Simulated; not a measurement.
# Cu6Rh2, a composed functional: a self-consistent calculation at fixed positions

Program: an electronic-structure code (development build), plane waves with its own PAW datasets. The cell is a known structure type with other elements put in, at an estimated volume. It was generated, and needn't be a real material.

## Input

Lengths are in Å, energies in eV and positions fractional. Keys for the starting density, mixing and convergence are left out.

```yaml
crystal:
  lattice:
    - [2.846593, 4.390316, 0.0]
    - [2.846593, -4.390316, 0.0]
    - [0.0, 0.0, -3.909418]
  atoms:
    - { symbol: Cu, position: [0.8249, 0.1751, 0.75] }
    - { symbol: Cu, position: [0.1751, 0.8249, 0.25] }
    - { symbol: Rh, position: [0.3679, 0.6321, 0.75] }
    - { symbol: Rh, position: [0.6321, 0.3679, 0.25] }
    - { symbol: Cu, position: [0.3079, 0.1179, 0.75] }
    - { symbol: Cu, position: [0.6921, 0.8821, 0.25] }
    - { symbol: Cu, position: [0.1179, 0.3079, 0.25] }
    - { symbol: Cu, position: [0.8821, 0.6921, 0.75] }
kpoints:
  mp_grid: { grid: [4, 4, 5], shift: [0.0, 0.0, 0.0] }
magnetization:
  spin_polarized: false
scf:
  occupations: { method: fermi_dirac }
  lower_state_search: "off"
hamiltonian:
  pseudopotentials: { kind: paw }
  xc: { exchange: rpw86, correlation: pbe }
basis:
  ecutwfc: 420
```

## Result

- Free energy: -52813.5602 eV per cell, -6601.6950 eV per atom (its zero depends on the PAW datasets)
- Energy extrapolated to zero smearing: -52813.4584 eV per cell
- Valence electrons: 148
- k-points at the start of the run: 21
- Spin: not polarised

Electrons near each atom are the smooth valence density's integral over a sphere (radii in Å: Cu 1.40, Rh 1.40). The spheres may overlap, only waves up to 11 Å⁻¹ are summed, and the values aren't ionic charges.

| Atom | Electrons |
|---|---|
| Cu 1 | 18.95 |
| Cu 2 | 18.95 |
| Rh 3 | 16.40 |
| Rh 4 | 16.40 |
| Cu 5 | 18.92 |
| Cu 6 | 18.92 |
| Cu 7 | 18.92 |
| Cu 8 | 18.92 |

Long-wave Fourier components of the smooth valence density, as its integral over the cell times exp(-iG·r), in electrons:

| h k l | d, Å | Re | Im |
|---|---|---|---|
| 0 1 0 | 4.777 | 9.37 | 0.00 |
| 1 0 0 | 4.777 | 9.37 | 0.00 |
| 1 -1 0 | 4.390 | 2.47 | 0.00 |
| 0 1 1 | 3.025 | 2.53 | 0.00 |
| 0 1 -1 | 3.025 | -2.53 | 0.00 |
| 1 0 1 | 3.025 | -2.53 | 0.00 |
| 1 0 -1 | 3.025 | 2.53 | 0.00 |
| 1 -1 1 | 2.920 | 9.40 | 0.00 |
| 1 -1 -1 | 2.920 | -9.40 | 0.00 |
| 1 1 0 | 2.847 | -1.90 | 0.00 |
| 1 -2 0 | 2.603 | -14.6 | 0.00 |
| 2 -1 0 | 2.603 | -14.6 | 0.00 |
| 0 2 0 | 2.389 | -33.6 | 0.00 |
| 2 0 0 | 2.389 | -33.6 | 0.00 |

This state isn't known to be the ground state.
